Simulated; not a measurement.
# Au8Al2C6, a composed functional: a self-consistent calculation at fixed positions

Program: an electronic-structure code (development build), plane waves with its own PAW datasets. The cell is a known structure type with other elements put in, at an estimated volume, with no exact symmetry. It was generated, and needn't be a real material.

## Input

Lengths are in Å, energies in eV and positions fractional. Keys for the starting density, mixing and convergence are left out.

```yaml
crystal:
  lattice:
    - [1.60823445, 2.77608878, -0.02015813]
    - [-1.597754, 2.7700372, -0.02047599]
    - [0.00246093, -0.18174202, 24.40969974]
  atoms:
    - { symbol: Au, position: [0.280706, 0.327103, 0.048673] }
    - { symbol: Au, position: [0.686578, 0.787489, 0.539565] }
    - { symbol: Au, position: [0.431785, 0.260467, 0.439512] }
    - { symbol: Au, position: [0.597743, 0.751093, 0.949265] }
    - { symbol: Au, position: [0.005871, 0.026348, 0.147432] }
    - { symbol: Au, position: [0.988327, 0.964824, 0.660606] }
    - { symbol: Au, position: [0.030668, 0.972044, 0.341808] }
    - { symbol: Au, position: [0.109835, 0.917692, 0.83357] }
    - { symbol: Al, position: [0.264891, 0.409273, 0.250044] }
    - { symbol: Al, position: [0.604972, 0.663016, 0.754724] }
    - { symbol: C, position: [0.648192, 0.615897, 0.109776] }
    - { symbol: C, position: [0.374533, 0.335464, 0.610084] }
    - { symbol: C, position: [0.662897, 0.702999, 0.388] }
    - { symbol: C, position: [0.394832, 0.348584, 0.892928] }
    - { symbol: C, position: [0.048082, 0.008394, 0.999039] }
    - { symbol: C, position: [0.977713, 0.090223, 0.500468] }
kpoints:
  mp_grid: { grid: [6, 6, 1], shift: [0.5, 0.5, 0.0] }
magnetization:
  spin_polarized: false
scf:
  occupations: { method: methfessel_paxton, width: 0.0163 }
  lower_state_search: "off"
hamiltonian:
  pseudopotentials: { kind: paw }
  xc:
    exchange: { pbe: { weight: 1.0, kappa: 0.834, mu: 0.1324 } }
    correlation: pbesol
basis:
  ecutwfc: 420
```

## Result

- Free energy: -106689.0293 eV per cell, -6668.0643 eV per atom (its zero depends on the PAW datasets)
- Energy extrapolated to zero smearing: -106689.0291 eV per cell
- Valence electrons: 182
- k-points at the start of the run: 18
- Spin: not polarised

Electrons near each atom are the smooth valence density's integral over a sphere (radii in Å: Au 1.40, Al 1.40, C 1.06). The spheres may overlap, only waves up to 11 Å⁻¹ are summed, and the values aren't ionic charges.

| Atom | Electrons |
|---|---|
| Au 1 | 18.26 |
| Au 2 | 18.30 |
| Au 3 | 18.25 |
| Au 4 | 18.26 |
| Au 5 | 18.31 |
| Au 6 | 17.98 |
| Au 7 | 18.13 |
| Au 8 | 18.02 |
| Al 9 | 1.80 |
| Al 10 | 2.06 |
| C 11 | 3.92 |
| C 12 | 3.51 |
| C 13 | 3.85 |
| C 14 | 3.56 |
| C 15 | 3.91 |
| C 16 | 3.89 |

Long-wave Fourier components of the smooth valence density, as its integral over the cell times exp(-iG·r), in electrons:

| h k l | d, Å | Re | Im |
|---|---|---|---|
| 0 0 1 | 24.408 | 0.72 | -0.78 |
| 0 0 2 | 12.204 | 34.9 | 2.99 |
| 0 0 3 | 8.136 | 1.49 | -10.3 |
| 0 0 4 | 6.102 | -25.7 | -2.08 |
| 0 0 5 | 4.881 | -2.20 | 2.83 |
| 0 0 6 | 4.068 | 33.2 | 4.77 |
| 0 0 7 | 3.487 | -2.11 | 16.0 |
| 0 0 8 | 3.051 | -27.9 | -10.8 |
| 1 0 0 | 2.780 | 14.2 | -7.22 |
| 1 1 0 | 2.773 | 14.7 | 3.96 |
| 0 1 0 | 2.771 | 37.2 | 7.65 |
| 1 0 -1 | 2.764 | 4.05 | -12.1 |
| 1 0 1 | 2.760 | -0.94 | -14.8 |
| 1 1 -1 | 2.760 | -0.19 | -14.1 |

This state isn't known to be the ground state.
